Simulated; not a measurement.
# I2S4Pt6, a composed functional: a self-consistent calculation at fixed positions

Program: an electronic-structure code (development build), plane waves with its own PAW datasets. The cell is a known structure type with other elements put in, at an estimated volume. It was generated, and needn't be a real material.

## Input

Lengths are in Å, energies in eV and positions fractional. Keys for the starting density, mixing and convergence are left out.

```yaml
crystal:
  lattice:
    - [0.0, 4.199095, 0.0]
    - [7.852064, -2.099547, 0.0]
    - [3.406626, 0.0, -8.025494]
  atoms:
    - { symbol: I, position: [0.1356, 0.2712, 0.9572] }
    - { symbol: I, position: [0.8644, 0.7288, 0.0428] }
    - { symbol: S, position: [0.1924, 0.3848, 0.3167] }
    - { symbol: S, position: [0.8076, 0.6152, 0.6833] }
    - { symbol: Pt, position: [0.5954, 0.1908, 0.3527] }
    - { symbol: Pt, position: [0.4046, 0.8092, 0.6473] }
    - { symbol: Pt, position: [0.6886, 0.3772, 0.5752] }
    - { symbol: Pt, position: [0.3114, 0.6228, 0.4248] }
    - { symbol: Pt, position: [0.0564, 0.1128, 0.6028] }
    - { symbol: Pt, position: [0.9436, 0.8872, 0.3972] }
    - { symbol: S, position: [0.5215, 0.043, 0.7658] }
    - { symbol: S, position: [0.4785, 0.957, 0.2342] }
kpoints:
  mp_grid: { grid: [5, 3, 3], shift: [0.0, 0.5, 0.5] }
magnetization:
  spin_polarized: false
scf:
  occupations: { method: fermi_dirac }
  lower_state_search: "off"
hamiltonian:
  pseudopotentials: { kind: paw }
  xc:
    exchange: { pbe: { weight: 1.0, kappa: 0.984, mu: 0.2175 } }
    correlation: { pbe: { weight: 1.0, beta: 0.0372 } }
basis:
  ecutwfc: 420
```

## Result

- Free energy: -93976.0757 eV per cell, -7831.3396 eV per atom (its zero depends on the PAW datasets)
- Energy extrapolated to zero smearing: -93975.8955 eV per cell
- Valence electrons: 166
- k-points at the start of the run: 23
- Spin: not polarised

Electrons near each atom are the smooth valence density's integral over a sphere (radii in Å: I 1.40, S 1.32, Pt 1.40). The spheres may overlap, only waves up to 11 Å⁻¹ are summed, and the values aren't ionic charges.

| Atom | Electrons |
|---|---|
| I 1 | 14.98 |
| I 2 | 14.98 |
| S 3 | 5.22 |
| S 4 | 5.22 |
| Pt 5 | 16.86 |
| Pt 6 | 16.86 |
| Pt 7 | 16.88 |
| Pt 8 | 16.88 |
| Pt 9 | 16.88 |
| Pt 10 | 16.88 |
| S 11 | 5.29 |
| S 12 | 5.29 |

Long-wave Fourier components of the smooth valence density, as its integral over the cell times exp(-iG·r), in electrons:

| h k l | d, Å | Re | Im |
|---|---|---|---|
| 0 0 1 | 8.025 | -49.1 | 0.00 |
| 0 1 0 | 7.228 | 11.3 | 0.00 |
| 0 1 1 | 6.869 | -2.43 | 0.00 |
| 0 1 -1 | 4.558 | -8.72 | 0.00 |
| 0 1 2 | 4.291 | -5.80 | 0.00 |
| 1 -1 0 | 4.032 | 4.63 | 0.00 |
| 1 0 0 | 4.032 | 4.63 | 0.00 |
| 0 0 2 | 4.013 | 25.0 | 0.00 |
| 0 2 1 | 3.918 | -16.9 | 0.00 |
| 1 0 1 | 3.772 | 19.8 | 0.00 |
| 1 -1 -1 | 3.772 | 19.8 | 0.00 |
| 0 2 0 | 3.614 | -29.9 | 0.00 |
| 1 -1 1 | 3.455 | 10.6 | 0.00 |
| 1 0 -1 | 3.455 | 10.6 | 0.00 |

This state isn't known to be the ground state.
